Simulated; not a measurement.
# MgF4, PBE: a self-consistent calculation at fixed positions

Program: an electronic-structure code (development build), plane waves with its own PAW datasets. The system is an isolated atom, molecule or cluster in a periodic box.

## Input

Lengths are in Å, energies in eV and positions fractional. Keys for the starting density, mixing and convergence are left out.

```yaml
crystal:
  lattice:
    - [14.029389, 0.0, 0.0]
    - [0.0, 14.029389, 0.0]
    - [0.0, 0.0, 14.029389]
  atoms:
    - { symbol: Mg, position: [0.5, 0.5, 0.5] }
    - { symbol: F, position: [0.579280072, 0.579280072, 0.579280072] }
    - { symbol: F, position: [0.579280072, 0.420719928, 0.420719928] }
    - { symbol: F, position: [0.420719928, 0.579280072, 0.420719928] }
    - { symbol: F, position: [0.420719928, 0.420719928, 0.579280072] }
kpoints:
  mp_grid: { grid: [1, 1, 1], shift: [0.0, 0.0, 0.0] }
magnetization:
  spin_polarized: false
scf:
  occupations: { method: fermi_dirac }
  lower_state_search: "off"
hamiltonian:
  pseudopotentials: { kind: paw }
  xc: pbe
basis:
  ecutwfc: 420
```

## Result

- Free energy: -5153.2578 eV per cell, -1030.6516 eV per atom (its zero depends on the PAW datasets)
- Energy extrapolated to zero smearing: -5153.0052 eV per cell
- Valence electrons: 38
- k-points at the start of the run: 1
- Spin: not polarised

Electrons near each atom are the smooth valence density's integral over a sphere (radii in Å: Mg 1.40, F 0.96). The spheres may overlap, only waves up to 11 Å⁻¹ are summed, and the values aren't ionic charges.

| Atom | Electrons |
|---|---|
| Mg 1 | 9.74 |
| F 2 | 6.49 |
| F 3 | 6.49 |
| F 4 | 6.49 |
| F 5 | 6.49 |

Long-wave Fourier components of the smooth valence density, as its integral over the cell times exp(-iG·r), in electrons:

| h k l | d, Å | Re | Im |
|---|---|---|---|
| 0 0 1 | 14.029 | -34.0 | 0.00 |
| 0 1 0 | 14.029 | -34.0 | 0.00 |
| 1 0 0 | 14.029 | -34.0 | 0.00 |
| 0 1 1 | 9.920 | 30.5 | 0.00 |
| 0 1 -1 | 9.920 | 30.5 | 0.00 |
| 1 0 1 | 9.920 | 30.5 | 0.00 |
| 1 0 -1 | 9.920 | 30.5 | 0.00 |
| 1 1 0 | 9.920 | 30.5 | 0.00 |
| 1 -1 0 | 9.920 | 30.5 | 0.00 |
| 1 1 1 | 8.100 | -27.5 | -3.03 |
| 1 1 -1 | 8.100 | -27.5 | 3.03 |
| 1 -1 1 | 8.100 | -27.5 | 3.03 |
| 1 -1 -1 | 8.100 | -27.5 | -3.03 |
| 0 0 2 | 7.015 | 23.4 | 0.00 |

This state isn't known to be the ground state.
